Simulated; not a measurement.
# CuO6TeBa2, PBEsol: a self-consistent calculation at fixed positions

Program: an electronic-structure code (development build), plane waves with its own PAW datasets. The cell matches entry 1521262 of the Crystallography Open Database, at 1.039 times its volume per atom.

## Input

Lengths are in Å, energies in eV and positions fractional. Keys for the starting density, mixing and convergence are left out.

```yaml
crystal:
  lattice:
    - [0.0, 5.661795, 0.0]
    - [5.661795, 0.0, 0.0]
    - [2.830898, 2.830898, -4.376566]
  atoms:
    - { symbol: Cu, position: [0.0, 0.0, 0.0] }
    - { symbol: O, position: [0.244, 0.263, 0.0] }
    - { symbol: O, position: [0.263, 0.756, 0.0] }
    - { symbol: O, position: [0.756, 0.737, 0.0] }
    - { symbol: O, position: [0.737, 0.244, 0.0] }
    - { symbol: Te, position: [0.5, 0.5, 0.0] }
    - { symbol: O, position: [0.281, 0.281, 0.438] }
    - { symbol: O, position: [0.719, 0.719, 0.562] }
    - { symbol: Ba, position: [0.75, 0.25, 0.5] }
    - { symbol: Ba, position: [0.25, 0.75, 0.5] }
kpoints:
  mp_grid: { grid: [4, 4, 4], shift: [0.0, 0.0, 0.5] }
magnetization:
  spin_polarized: false
scf:
  occupations: { method: cold, width: 0.168 }
  lower_state_search: "off"
hamiltonian:
  pseudopotentials: { kind: paw }
  xc: pbesol
basis:
  ecutwfc: 420
```

## Result

- Free energy: -28583.5207 eV per cell, -2858.3521 eV per atom (its zero depends on the PAW datasets)
- Energy extrapolated to zero smearing: -28583.5188 eV per cell
- Valence electrons: 91
- k-points at the start of the run: 12
- Spin: not polarised

Electrons near each atom are the smooth valence density's integral over a sphere (radii in Å: Cu 1.40, O 0.95, Te 1.40, Ba 1.40). The spheres may overlap, only waves up to 11 Å⁻¹ are summed, and the values aren't ionic charges.

| Atom | Electrons |
|---|---|
| Cu 1 | 18.56 |
| O 2 | 5.67 |
| O 3 | 5.67 |
| O 4 | 5.67 |
| O 5 | 5.67 |
| Te 6 | 15.16 |
| O 7 | 5.69 |
| O 8 | 5.69 |
| Ba 9 | 7.38 |
| Ba 10 | 7.38 |

Long-wave Fourier components of the smooth valence density, as its integral over the cell times exp(-iG·r), in electrons:

| h k l | d, Å | Re | Im |
|---|---|---|---|
| 0 1 0 | 4.754 | 1.91 | 0.00 |
| 1 0 0 | 4.754 | 1.91 | 0.00 |
| 0 1 1 | 4.754 | 1.91 | 0.00 |
| 1 0 1 | 4.754 | 1.91 | 0.00 |
| 0 0 1 | 4.377 | 28.0 | 0.00 |
| 1 1 1 | 4.003 | 26.9 | 0.00 |
| 1 -1 0 | 4.003 | 26.9 | 0.00 |
| 1 1 0 | 2.954 | 21.6 | 0.00 |
| 1 1 2 | 2.954 | 21.6 | 0.00 |
| 1 -1 1 | 2.954 | 21.6 | 0.00 |
| 1 -1 -1 | 2.954 | 21.6 | 0.00 |
| 0 2 1 | 2.831 | 20.4 | 0.00 |
| 2 0 1 | 2.831 | 20.4 | 0.00 |
| 0 1 -1 | 2.594 | 9.53 | 0.00 |

This state isn't known to be the ground state.
